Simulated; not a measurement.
# Ni2LaB2, PBE +U: a self-consistent calculation at fixed positions

Program: an electronic-structure code (development build), plane waves with its own PAW datasets. The cell is a known structure type with other elements put in, then strained and with its atoms displaced. It was generated, and needn't be a real material.

## Input

Lengths are in Å, energies in eV and positions fractional. Keys for the starting density, mixing and convergence are left out.

```yaml
crystal:
  lattice:
    - [-0.057661, 3.660106, 0.022149]
    - [3.676168, -0.057661, -0.00974]
    - [1.820765, 1.775047, -4.496414]
  atoms:
    - { symbol: Ni, position: [0.732842, 0.242788, 0.506293], spin: 2, spin_axis: [1.0, 0.0, 0.0] }
    - { symbol: Ni, position: [0.223561, 0.752475, 0.524083], spin: 2, spin_axis: [-0.5, 0.86602, 0.0] }
    - { symbol: La, position: [0.024813, 0.005448, 0.988781] }
    - { symbol: B, position: [0.35934, 0.383163, 0.235041] }
    - { symbol: B, position: [0.600388, 0.633252, 0.776469] }
kpoints:
  mp_grid: { grid: [5, 5, 4], shift: [0.5, 0.0, 0.0] }
magnetization:
  noncollinear: true
  spin_orbit: false
scf:
  occupations: { method: cold, width: 0.0102 }
hamiltonian:
  pseudopotentials: { kind: paw }
  xc: pbe
  hubbard:
    projectors: all-electron-ortho-atomic
    sites: [{ species: Ni, l: d, u_eff: 3.38 }]
basis:
  ecutwfc: 420
```

## Result

- Free energy: -18238.3132 eV per cell, -3647.6626 eV per atom (its zero depends on the PAW datasets)
- Energy extrapolated to zero smearing: -18238.3132 eV per cell
- Valence electrons: 53
- k-points at the start of the run: 100
- Spin: spinor wavefunctions
- Total spin moment of the cell: about (0.4, 0.7, 0.0) μB

Electrons near each atom are the smooth valence density's integral over a sphere (radii in Å: Ni 1.38, La 1.40, B 1.15). The spheres may overlap, only waves up to 11 Å⁻¹ are summed, and the values aren't ionic charges. The spin moments are the program's own, under a smooth weight round each atom that overlaps its neighbours', so an atom can show some of a neighbour's spin and they needn't add up to the total.

| Atom | Electrons | Spin moment (x, y, z), μB |
|---|---|---|
| Ni 1 | 18.09 | 0.16, 0.29, 0.00 |
| Ni 2 | 18.10 | 0.15, 0.28, 0.00 |
| La 3 | 8.51 | 0.01, 0.02, 0.00 |
| B 4 | 2.72 | 0.03, 0.05, 0.00 |
| B 5 | 2.81 | 0.03, 0.05, 0.00 |

Eigenvalues of the Hubbard occupation matrices (spin and orbital together):

- Ni 1 3d: 0.70 0.87 0.88 0.88 0.89 0.90 0.91 0.91 0.92 0.93
- Ni 2 3d: 0.71 0.86 0.88 0.89 0.89 0.90 0.91 0.91 0.92 0.93

Long-wave Fourier components of the smooth valence density, as its integral over the cell times exp(-iG·r), in electrons:

| h k l | d, Å | Re | Im |
|---|---|---|---|
| 0 0 1 | 4.502 | -24.0 | 3.48 |
| 0 1 1 | 3.408 | -0.14 | 0.61 |
| 1 0 0 | 3.403 | 3.37 | -0.97 |
| 0 1 0 | 3.397 | 3.51 | -0.02 |
| 1 0 1 | 3.376 | 3.15 | -0.64 |
| 1 -1 0 | 2.634 | -20.0 | -3.07 |
| 1 1 1 | 2.553 | -20.0 | -1.67 |
| 1 0 -1 | 2.334 | 1.22 | -0.82 |
| 0 1 2 | 2.330 | 6.35 | -0.45 |
| 0 1 -1 | 2.319 | 3.80 | -0.18 |
| 1 0 2 | 2.307 | 1.10 | 0.09 |
| 1 -1 -1 | 2.286 | 24.9 | 4.63 |
| 1 -1 1 | 2.262 | 25.3 | 0.54 |
| 0 0 2 | 2.251 | 23.0 | -3.94 |

This state isn't known to be the ground state.
